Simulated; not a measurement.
# O6Li3Si2, r2SCAN: a self-consistent calculation at fixed positions

Program: an electronic-structure code (development build), plane waves with its own PAW datasets. The cell is a crystal's, with a point defect. It was generated, and needn't be a real material.

## Input

Lengths are in Å, energies in eV and positions fractional. Keys for the starting density, mixing and convergence are left out.

```yaml
crystal:
  lattice:
    - [-0.071231, 5.401724, 0.049894]
    - [4.581306, -2.762653, -0.084272]
    - [0.059261, -0.043235, -4.699815]
  atoms:
    - { symbol: O, position: [0.456584, 0.277273, 0.555254] }
    - { symbol: O, position: [0.544413, 0.719917, 0.05171] }
    - { symbol: O, position: [0.172473, 0.720163, 0.544709] }
    - { symbol: O, position: [0.823431, 0.280155, 0.046474] }
    - { symbol: O, position: [0.101839, 0.999122, 0.134806] }
    - { symbol: O, position: [0.894456, 0.996337, 0.638276] }
    - { symbol: Li, position: [0.481226, 0.320926, 0.997023] }
    - { symbol: Li, position: [0.165622, 0.681215, 0.994658] }
    - { symbol: Li, position: [0.836269, 0.319181, 0.502678] }
    - { symbol: Si, position: [0.158005, 0.997011, 0.469095] }
    - { symbol: Si, position: [0.84056, 0.000694, 0.962518] }
kpoints:
  mp_grid: { grid: [4, 4, 4], shift: [0.0, 0.0, 0.0] }
magnetization:
  spin_polarized: false
scf:
  occupations: { method: fermi_dirac }
  lower_state_search: "off"
hamiltonian:
  pseudopotentials: { kind: paw }
  xc: r2scan
basis:
  ecutwfc: 500
```

## Result

- Free energy: -5315.6956 eV per cell, -483.2451 eV per atom (its zero depends on the PAW datasets)
- Energy extrapolated to zero smearing: -5315.6074 eV per cell
- Valence electrons: 53
- k-points at the start of the run: 36
- Spin: not polarised

Electrons near each atom are the smooth valence density's integral over a sphere (radii in Å: O 0.95, Li 1.40, Si 1.40). The spheres may overlap, only waves up to 11 Å⁻¹ are summed, and the values aren't ionic charges.

| Atom | Electrons |
|---|---|
| O 1 | 5.80 |
| O 2 | 5.82 |
| O 3 | 5.82 |
| O 4 | 5.84 |
| O 5 | 6.09 |
| O 6 | 6.06 |
| Li 7 | 3.41 |
| Li 8 | 3.37 |
| Li 9 | 3.39 |
| Si 10 | 8.01 |
| Si 11 | 8.08 |

Long-wave Fourier components of the smooth valence density, as its integral over the cell times exp(-iG·r), in electrons:

| h k l | d, Å | Re | Im |
|---|---|---|---|
| 0 0 1 | 4.698 | 2.33 | 0.39 |
| 1 -1 0 | 4.697 | 1.85 | -2.07 |
| 1 0 0 | 4.589 | 5.20 | -0.06 |
| 0 1 0 | 4.543 | 7.82 | -1.80 |
| 1 -1 -1 | 3.370 | 2.29 | 6.98 |
| 0 1 1 | 3.308 | -0.46 | 1.60 |
| 1 0 -1 | 3.287 | -0.50 | 5.30 |
| 1 0 1 | 3.279 | -3.42 | 5.22 |
| 1 -1 1 | 3.275 | 0.08 | 6.98 |
| 0 1 -1 | 3.225 | -1.23 | 1.40 |
| 2 -1 0 | 2.700 | -13.1 | 1.29 |
| 1 -2 0 | 2.672 | 15.5 | 1.14 |
| 1 1 0 | 2.612 | 15.4 | 1.84 |
| 2 -1 -1 | 2.359 | 8.18 | -10.4 |

This state isn't known to be the ground state.
